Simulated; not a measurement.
# Ag3Nb, HSE06: a self-consistent calculation at fixed positions

Program: an electronic-structure code (development build), plane waves with its own PAW datasets. The cell is a known structure type with other elements put in, at an estimated volume. It was generated, and needn't be a real material.

## Input

Lengths are in Å, energies in eV and positions fractional. Keys for the starting density, mixing and convergence are left out.

```yaml
crystal:
  lattice:
    - [4.229902, 0.0, 0.0]
    - [0.0, 4.229902, 0.0]
    - [0.0, 0.0, 4.229902]
  atoms:
    - { symbol: Ag, position: [0.0, 0.5, 0.5] }
    - { symbol: Ag, position: [0.5, 0.0, 0.5] }
    - { symbol: Ag, position: [0.5, 0.5, 0.0] }
    - { symbol: Nb, position: [0.0, 0.0, 0.0], spin: 1.0 }
kpoints:
  mp_grid: { grid: [3, 3, 3], shift: [0, 0, 0] }
magnetization:
  spin_polarized: true
scf:
  occupations: { method: fermi_dirac }
hamiltonian:
  pseudopotentials: { kind: paw }
  xc: hse06
basis:
  ecutwfc: 420
```

## Result

The hybrid ran on the mesh above. Its free energy and density were then corrected to a 4×4×4 mesh, by adding the change that a PBE run showed between the two meshes.

- Free energy: -27333.6858 eV per cell, -6833.4214 eV per atom (its zero depends on the PAW datasets)
- Valence electrons: 70
- k-points at the start of the run: 4
- Spin: collinear
- Total spin moment of the cell: about 3.6 μB

Electrons near each atom are the smooth valence density's integral over a sphere (radii in Å: Ag 1.40, Nb 1.40). The spheres may overlap, only waves up to 11 Å⁻¹ are summed, and the values aren't ionic charges. The spin moments are the program's own, from other spheres that don't overlap.

| Atom | Electrons | Spin moment, μB |
|---|---|---|
| Ag 1 | 18.12 | 0.16 |
| Ag 2 | 18.12 | 0.16 |
| Ag 3 | 18.12 | 0.16 |
| Nb 4 | 11.04 | 2.06 |

Long-wave Fourier components of the smooth valence density, as its integral over the cell times exp(-iG·r), in electrons:

| h k l | d, Å | Re | Im |
|---|---|---|---|
| 0 0 1 | 4.230 | -6.25 | 0.00 |
| 0 1 0 | 4.230 | -6.25 | 0.00 |
| 1 0 0 | 4.230 | -6.25 | 0.00 |
| 0 1 1 | 2.991 | -5.93 | 0.00 |
| 0 1 -1 | 2.991 | -5.93 | 0.00 |
| 1 0 1 | 2.991 | -5.93 | 0.00 |
| 1 0 -1 | 2.991 | -5.93 | 0.00 |
| 1 1 0 | 2.991 | -5.93 | 0.00 |
| 1 -1 0 | 2.991 | -5.93 | 0.00 |
| 1 1 1 | 2.442 | 36.9 | 0.00 |
| 1 1 -1 | 2.442 | 36.9 | 0.00 |
| 1 -1 1 | 2.442 | 36.9 | 0.00 |
| 1 -1 -1 | 2.442 | 36.9 | 0.00 |
| 0 0 2 | 2.115 | 31.2 | 0.00 |

This state isn't known to be the ground state.
